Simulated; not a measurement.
# SPr, r2SCAN +U with spin-orbit coupling: a self-consistent calculation at fixed positions

Program: an electronic-structure code (development build), plane waves with its own PAW datasets. The cell is a known structure type with other elements put in, at an estimated volume. It was generated, and needn't be a real material.

## Input

Lengths are in Å, energies in eV and positions fractional. Keys for the starting density, mixing and convergence are left out.

```yaml
crystal:
  lattice:
    - [0.0, 2.856032, 2.856032]
    - [2.856032, 0.0, 2.856032]
    - [2.856032, 2.856032, 0.0]
  atoms:
    - { symbol: S, position: [0.5, 0.5, 0.5] }
    - { symbol: Pr, position: [0.0, 0.0, 0.0], spin: 2, spin_axis: [0.70711, 0.70711, 0.0] }
kpoints:
  mp_grid: { grid: [6, 6, 6], shift: [0.0, 0.0, 0.0] }
magnetization:
  noncollinear: true
  spin_orbit: true
scf:
  occupations: { method: fermi_dirac }
hamiltonian:
  pseudopotentials: { kind: paw_fr }
  xc: r2scan
  hubbard:
    projectors: all-electron-ortho-atomic
    sites: [{ species: Pr, l: f, u_eff: 2.41 }]
basis:
  ecutwfc: 500
```

## Result

- Free energy: -7843.3471 eV per cell, -3921.6736 eV per atom (its zero depends on the PAW datasets)
- Energy extrapolated to zero smearing: -7843.3245 eV per cell
- Valence electrons: 19
- k-points at the start of the run: 46
- Spin: spinor wavefunctions
- Total spin moment of the cell: about (1.5, 1.5, 0.0) μB

Electrons near each atom are the smooth valence density's integral over a sphere (radii in Å: S 1.32, Pr 1.40). The spheres may overlap, only waves up to 11 Å⁻¹ are summed, and the values aren't ionic charges. The spin moments are the program's own, under a smooth weight round each atom that overlaps its neighbours', so an atom can show some of a neighbour's spin and they needn't add up to the total.

| Atom | Electrons | Spin moment (x, y, z), μB |
|---|---|---|
| S 1 | 5.53 | -0.01, -0.01, 0.00 |
| Pr 2 | 10.47 | 1.39, 1.39, 0.00 |

Eigenvalues of the Hubbard occupation matrices (spin and orbital together):

- Pr 2 4f: 0.01 0.01 0.01 0.01 0.01 0.02 0.02 0.02 0.02 0.02 0.02 0.16 0.99 0.99

Long-wave Fourier components of the smooth valence density, as its integral over the cell times exp(-iG·r), in electrons:

| h k l | d, Å | Re | Im |
|---|---|---|---|
| 0 0 1 | 3.298 | 3.25 | 0.00 |
| 0 1 0 | 3.298 | 3.25 | 0.00 |
| 1 0 0 | 3.298 | 3.25 | 0.00 |
| 1 1 1 | 3.298 | 3.25 | 0.00 |
| 0 1 1 | 2.856 | 7.69 | 0.00 |
| 1 0 1 | 2.856 | 7.69 | 0.00 |
| 1 1 0 | 2.856 | 7.68 | 0.00 |
| 0 1 -1 | 2.019 | 3.33 | 0.00 |
| 1 0 -1 | 2.019 | 3.33 | 0.00 |
| 1 1 2 | 2.019 | 3.34 | 0.00 |
| 1 2 1 | 2.019 | 3.33 | 0.00 |
| 1 -1 0 | 2.019 | 3.40 | 0.00 |
| 2 1 1 | 2.019 | 3.33 | 0.00 |
| 0 1 2 | 1.722 | 1.16 | 0.00 |

This state isn't known to be the ground state. An open f shell has many self-consistent states, and a run often ends in a higher one.
